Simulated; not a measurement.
# SnSb, PBE: a self-consistent calculation at fixed positions

Program: an electronic-structure code (development build), plane waves with its own PAW datasets. The cell is a known structure type with other elements put in, then strained and with its atoms displaced. It was generated, and needn't be a real material.

## Input

Lengths are in Å, energies in eV and positions fractional. Keys for the starting density, mixing and convergence are left out.

```yaml
crystal:
  lattice:
    - [-0.042769, 4.148489, -0.071079]
    - [4.240933, -0.042769, 0.018496]
    - [2.084687, 2.108178, -3.238878]
  atoms:
    - { symbol: Sn, position: [0.044571, 0.947702, 0.039432] }
    - { symbol: Sb, position: [0.398456, 0.427797, 0.180257] }
kpoints:
  mp_grid: { grid: [5, 5, 6], shift: [0.0, 0.0, 0.0] }
magnetization:
  spin_polarized: false
scf:
  occupations: { method: tetrahedron }
  lower_state_search: "off"
hamiltonian:
  pseudopotentials: { kind: paw }
  xc: pbe
basis:
  ecutwfc: 420
```

## Result

- Free energy: -12508.2890 eV per cell, -6254.1445 eV per atom (its zero depends on the PAW datasets)
- Valence electrons: 29
- k-points at the start of the run: 76
- Spin: not polarised

Electrons near each atom are the smooth valence density's integral over a sphere (radii in Å: Sn 1.40, Sb 1.40). The spheres may overlap, only waves up to 11 Å⁻¹ are summed, and the values aren't ionic charges.

| Atom | Electrons |
|---|---|
| Sn 1 | 12.28 |
| Sb 2 | 13.20 |

Long-wave Fourier components of the smooth valence density, as its integral over the cell times exp(-iG·r), in electrons:

| h k l | d, Å | Re | Im |
|---|---|---|---|
| 0 1 0 | 3.552 | -0.30 | -1.44 |
| 1 0 1 | 3.539 | -0.87 | 0.14 |
| 0 1 1 | 3.525 | 1.38 | 7.02 |
| 1 0 0 | 3.430 | 0.80 | -8.32 |
| 0 0 1 | 3.211 | 12.3 | -10.6 |
| 1 -1 0 | 2.995 | 15.4 | -3.01 |
| 1 1 1 | 2.935 | 16.5 | -1.94 |
| 1 -1 1 | 2.224 | 7.75 | -9.86 |
| 1 1 2 | 2.187 | 7.77 | -8.49 |
| 1 -1 -1 | 2.157 | 6.98 | 4.12 |
| 1 1 0 | 2.147 | 8.63 | 5.90 |
| 0 2 1 | 2.120 | 11.2 | 0.85 |
| 2 0 1 | 2.073 | 9.75 | -3.09 |
| 1 0 2 | 1.929 | 3.74 | 2.05 |

This state isn't known to be the ground state.
